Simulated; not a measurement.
# Ru2Tb, r2SCAN: a self-consistent calculation at fixed positions

Program: an electronic-structure code (development build), plane waves with its own PAW datasets. The cell is a known structure type with other elements put in, at an estimated volume. It was generated, and needn't be a real material.

## Input

Lengths are in Å, energies in eV and positions fractional. Keys for the starting density, mixing and convergence are left out.

```yaml
crystal:
  lattice:
    - [4.03321152, 0.0, 0.0]
    - [-2.01660626, 3.49286343, 0.0]
    - [0.0, 0.0, 4.12283811]
  atoms:
    - { symbol: Ru, position: [0.3333, 0.6667, 0.5] }
    - { symbol: Ru, position: [0.6666, 0.3333, 0.5] }
    - { symbol: Tb, position: [0.0, 0.0, 0.0] }
kpoints:
  mp_grid: { grid: [5, 5, 5], shift: [0.0, 0.0, 0.0] }
magnetization:
  spin_polarized: false
scf:
  occupations: { method: methfessel_paxton, width: 0.0973 }
  lower_state_search: "off"
hamiltonian:
  pseudopotentials: { kind: paw }
  xc: r2scan
basis:
  ecutwfc: 500
```

## Result

- Free energy: -21732.0472 eV per cell, -7244.0157 eV per atom (its zero depends on the PAW datasets)
- Energy extrapolated to zero smearing: -21732.0473 eV per cell
- Valence electrons: 51
- k-points at the start of the run: 27
- Spin: not polarised

Electrons near each atom are the smooth valence density's integral over a sphere (radii in Å: Ru 1.40, Tb 1.40). The spheres may overlap, only waves up to 11 Å⁻¹ are summed, and the values aren't ionic charges.

| Atom | Electrons |
|---|---|
| Ru 1 | 15.62 |
| Ru 2 | 15.62 |
| Tb 3 | 16.82 |

Long-wave Fourier components of the smooth valence density, as its integral over the cell times exp(-iG·r), in electrons:

| h k l | d, Å | Re | Im |
|---|---|---|---|
| 0 0 1 | 4.123 | -10.1 | 0.00 |
| 1 -1 0 | 3.493 | 1.96 | 0.00 |
| 1 0 0 | 3.493 | 1.96 | 0.00 |
| 0 1 0 | 3.493 | 1.97 | 0.00 |
| 1 0 1 | 2.665 | 19.0 | 0.00 |
| 1 0 -1 | 2.665 | 19.0 | 0.00 |
| 1 -1 1 | 2.665 | 19.0 | 0.00 |
| 1 -1 -1 | 2.665 | 19.0 | 0.00 |
| 0 1 1 | 2.665 | 19.0 | 0.00 |
| 0 1 -1 | 2.665 | 19.0 | 0.00 |
| 0 0 2 | 2.061 | 20.0 | 0.00 |
| 2 -1 0 | 2.017 | 19.5 | 0.01 |
| 1 1 0 | 2.017 | 19.5 | 0.00 |
| 1 -2 0 | 2.017 | 19.5 | 0.00 |

A later search on this cell and these settings reached a state 163 meV per atom lower, so the state above isn't the ground state.
